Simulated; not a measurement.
# CsCd4Ce3, PBE +U: a self-consistent calculation at fixed positions

Program: an electronic-structure code (development build), plane waves with its own PAW datasets. The cell is a known structure type with other elements put in, at an estimated volume. It was generated, and needn't be a real material.

## Input

Lengths are in Å, energies in eV and positions fractional. Keys for the starting density, mixing and convergence are left out.

```yaml
crystal:
  lattice:
    - [4.64647429, 0.0, 0.0]
    - [0.0, 4.64647429, 0.0]
    - [0.0, 0.0, 11.75378128]
  atoms:
    - { symbol: Cs, position: [0.0, 0.0, 0.5] }
    - { symbol: Cd, position: [0.0, 0.5, 0.15487] }
    - { symbol: Cd, position: [0.5, 0.0, 0.15487] }
    - { symbol: Cd, position: [0.0, 0.5, 0.84513] }
    - { symbol: Cd, position: [0.5, 0.0, 0.84513] }
    - { symbol: Ce, position: [0.5, 0.5, 0.28373], spin: 1.0 }
    - { symbol: Ce, position: [0.5, 0.5, 0.71627], spin: -1.0 }
    - { symbol: Ce, position: [0.0, 0.0, 0.0], spin: 1.0 }
kpoints:
  mp_grid: { grid: [4, 4, 2], shift: [0.0, 0.0, 0.0] }
magnetization:
  spin_polarized: true
scf:
  occupations: { method: fermi_dirac }
hamiltonian:
  pseudopotentials: { kind: paw }
  xc: pbe
  hubbard:
    projectors: all-electron-ortho-atomic
    sites: [{ species: Ce, l: f, u_eff: 6.46 }]
basis:
  ecutwfc: 420
```

## Result

- Free energy: -58408.1467 eV per cell, -7301.0183 eV per atom (its zero depends on the PAW datasets)
- Energy extrapolated to zero smearing: -58408.0240 eV per cell
- Valence electrons: 125
- k-points at the start of the run: 12
- Spin: collinear
- Total spin moment of the cell: about 1.1 μB

Electrons near each atom are the smooth valence density's integral over a sphere (radii in Å: Cs 1.40, Cd 1.40, Ce 1.40). The spheres may overlap, only waves up to 11 Å⁻¹ are summed, and the values aren't ionic charges. The spin moments are the program's own, from other spheres that don't overlap.

| Atom | Electrons | Spin moment, μB |
|---|---|---|
| Cs 1 | 6.68 | 0.00 |
| Cd 2 | 19.03 | 0.02 |
| Cd 3 | 19.03 | 0.02 |
| Cd 4 | 19.03 | -0.02 |
| Cd 5 | 19.03 | -0.02 |
| Ce 6 | 9.51 | 1.04 |
| Ce 7 | 9.52 | -1.05 |
| Ce 8 | 9.51 | 0.99 |

Long-wave Fourier components of the smooth valence density, as its integral over the cell times exp(-iG·r), in electrons:

| h k l | d, Å | Re | Im |
|---|---|---|---|
| 0 0 1 | 11.754 | 42.0 | 0.00 |
| 0 0 2 | 5.877 | -27.2 | 0.00 |
| 0 1 0 | 4.646 | -2.24 | 0.00 |
| 1 0 0 | 4.646 | -2.24 | 0.00 |
| 0 1 1 | 4.321 | 5.16 | 0.00 |
| 0 1 -1 | 4.321 | 5.16 | 0.00 |
| 1 0 1 | 4.321 | 5.16 | 0.00 |
| 1 0 -1 | 4.321 | 5.16 | 0.00 |
| 0 0 3 | 3.918 | -51.1 | 0.00 |
| 0 1 2 | 3.645 | 21.1 | 0.00 |
| 0 1 -2 | 3.645 | 21.1 | 0.00 |
| 1 0 2 | 3.645 | 21.1 | 0.00 |
| 1 0 -2 | 3.645 | 21.1 | 0.00 |
| 1 1 0 | 3.286 | -37.7 | 0.00 |

This state isn't known to be the ground state. An open f shell has many self-consistent states, and a run often ends in a higher one.
